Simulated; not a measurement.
# Ca2Al2F10O, r2SCAN: a self-consistent calculation at fixed positions

Program: an electronic-structure code (development build), plane waves with its own PAW datasets. The cell is a crystal's, with a point defect. It was generated, and needn't be a real material.

## Input

Lengths are in Å, energies in eV and positions fractional. Keys for the starting density, mixing and convergence are left out.

```yaml
crystal:
  lattice:
    - [4.488656, 3.303166, -0.13414]
    - [4.481369, -3.293116, -0.020947]
    - [3.321122, 0.122896, -7.026452]
  atoms:
    - { symbol: Ca, position: [0.551979, 0.433503, 0.757224] }
    - { symbol: Ca, position: [0.475992, 0.533833, 0.251192] }
    - { symbol: Al, position: [0.99751, 0.986962, 0.013109] }
    - { symbol: Al, position: [0.997136, 0.006395, 0.515183] }
    - { symbol: F, position: [0.936351, 0.077873, 0.750132] }
    - { symbol: F, position: [0.04999, 0.952689, 0.244144] }
    - { symbol: F, position: [0.735295, 0.303438, 0.019676] }
    - { symbol: F, position: [0.680704, 0.267818, 0.487598] }
    - { symbol: F, position: [0.277085, 0.717552, 0.972758] }
    - { symbol: F, position: [0.279272, 0.716376, 0.53963] }
    - { symbol: F, position: [0.750098, 0.787919, 0.101997] }
    - { symbol: F, position: [0.194337, 0.23691, 0.394183] }
    - { symbol: F, position: [0.229751, 0.217482, 0.890314] }
    - { symbol: F, position: [0.77429, 0.765208, 0.621098] }
    - { symbol: O, position: [0.710567, 0.933795, 0.338161] }
kpoints:
  mp_grid: { grid: [4, 4, 3], shift: [0.0, 0.0, 0.0] }
magnetization:
  spin_polarized: false
scf:
  occupations: { method: fermi_dirac }
  lower_state_search: "off"
hamiltonian:
  pseudopotentials: { kind: paw }
  xc: r2scan
basis:
  ecutwfc: 500
```

## Result

- Free energy: -13408.0325 eV per cell, -893.8688 eV per atom (its zero depends on the PAW datasets)
- Energy extrapolated to zero smearing: -13407.9623 eV per cell
- Valence electrons: 102
- k-points at the start of the run: 26
- Spin: not polarised

Electrons near each atom are the smooth valence density's integral over a sphere (radii in Å: Ca 1.40, Al 1.40, F 0.96, O 0.95). The spheres may overlap, only waves up to 11 Å⁻¹ are summed, and the values aren't ionic charges.

| Atom | Electrons |
|---|---|
| Ca 1 | 8.42 |
| Ca 2 | 8.41 |
| Al 3 | 3.61 |
| Al 4 | 3.57 |
| F 5 | 6.79 |
| F 6 | 6.73 |
| F 7 | 6.78 |
| F 8 | 6.77 |
| F 9 | 6.78 |
| F 10 | 6.75 |
| F 11 | 6.81 |
| F 12 | 6.80 |
| F 13 | 6.78 |
| F 14 | 6.77 |
| O 15 | 5.29 |

Long-wave Fourier components of the smooth valence density, as its integral over the cell times exp(-iG·r), in electrons:

| h k l | d, Å | Re | Im |
|---|---|---|---|
| 0 0 1 | 6.965 | -1.91 | -2.43 |
| 0 1 0 | 5.132 | 3.54 | -0.43 |
| 1 0 0 | 5.067 | -2.87 | 7.18 |
| 1 0 1 | 4.865 | 1.23 | -0.88 |
| 0 1 1 | 4.753 | 4.13 | -4.26 |
| 1 1 1 | 4.436 | 4.09 | -1.56 |
| 1 1 0 | 4.021 | 24.9 | 2.80 |
| 0 1 -1 | 3.703 | -8.28 | 3.81 |
| 1 0 -1 | 3.607 | 0.67 | -2.61 |
| 1 1 2 | 3.513 | -0.77 | -4.37 |
| 0 0 2 | 3.482 | 1.94 | 2.78 |
| 1 0 2 | 3.394 | 16.4 | -4.17 |
| 0 1 2 | 3.301 | 17.5 | 3.00 |
| 1 -1 0 | 3.297 | 21.9 | 4.79 |

This state isn't known to be the ground state.
